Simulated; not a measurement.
# YbB6, r2SCAN +U: a self-consistent calculation at fixed positions

Program: an electronic-structure code (development build), plane waves with its own PAW datasets. The cell matches entry 2311005 of the Crystallography Open Database, at 0.968 times its volume per atom.

## Input

Lengths are in Å, energies in eV and positions fractional. Keys for the starting density, mixing and convergence are left out.

```yaml
crystal:
  lattice:
    - [4.09927253, 0.0, 0.0]
    - [0.0, 4.09927253, 0.0]
    - [0.0, 0.0, 4.09927253]
  atoms:
    - { symbol: Yb, position: [0.0, 0.0, 0.0] }
    - { symbol: B, position: [0.207, 0.5, 0.5] }
    - { symbol: B, position: [0.5, 0.207, 0.5] }
    - { symbol: B, position: [0.793, 0.5, 0.5] }
    - { symbol: B, position: [0.5, 0.793, 0.5] }
    - { symbol: B, position: [0.5, 0.5, 0.207] }
    - { symbol: B, position: [0.5, 0.5, 0.793] }
kpoints:
  mp_grid: { grid: [5, 5, 5], shift: [0.5, 0.5, 0.5] }
magnetization:
  spin_polarized: true
scf:
  occupations: { method: fermi_dirac }
hamiltonian:
  pseudopotentials: { kind: paw }
  xc: r2scan
  hubbard:
    projectors: all-electron-ortho-atomic
    sites: [{ species: Yb, l: f, u_eff: 4.49 }]
basis:
  ecutwfc: 500
```

## Result

- Free energy: -14748.1165 eV per cell, -2106.8738 eV per atom (its zero depends on the PAW datasets)
- Energy extrapolated to zero smearing: -14748.1139 eV per cell
- Valence electrons: 42
- k-points at the start of the run: 10
- Spin: collinear, with every site's spin moment under 0.01 μB

Electrons near each atom are the smooth valence density's integral over a sphere (radii in Å: Yb 1.40, B 1.15). The spheres may overlap, only waves up to 11 Å⁻¹ are summed, and the values aren't ionic charges.

| Atom | Electrons |
|---|---|
| Yb 1 | 22.03 |
| B 2 | 3.75 |
| B 3 | 3.75 |
| B 4 | 3.75 |
| B 5 | 3.75 |
| B 6 | 3.75 |
| B 7 | 3.75 |

Eigenvalues of the Hubbard occupation matrices (spin up; spin down):

- Yb 1 4f: 0.99 0.99 0.99 0.99 0.99 0.99 1.00; 0.99 0.99 0.99 0.99 0.99 0.99 1.00

Long-wave Fourier components of the smooth valence density, as its integral over the cell times exp(-iG·r), in electrons:

| h k l | d, Å | Re | Im |
|---|---|---|---|
| 0 0 1 | 4.099 | 12.1 | 0.00 |
| 0 1 0 | 4.099 | 12.1 | 0.00 |
| 1 0 0 | 4.099 | 12.1 | 0.00 |
| 0 1 1 | 2.899 | 17.5 | 0.00 |
| 0 1 -1 | 2.899 | 17.5 | 0.00 |
| 1 0 1 | 2.899 | 17.5 | 0.00 |
| 1 0 -1 | 2.899 | 17.5 | 0.00 |
| 1 1 0 | 2.899 | 17.5 | 0.00 |
| 1 -1 0 | 2.899 | 17.5 | 0.00 |
| 1 1 1 | 2.367 | 15.6 | 0.00 |
| 1 1 -1 | 2.367 | 15.6 | 0.00 |
| 1 -1 1 | 2.367 | 15.6 | 0.00 |
| 1 -1 -1 | 2.367 | 15.6 | 0.00 |
| 0 0 2 | 2.050 | 13.7 | 0.00 |

This state isn't known to be the ground state.
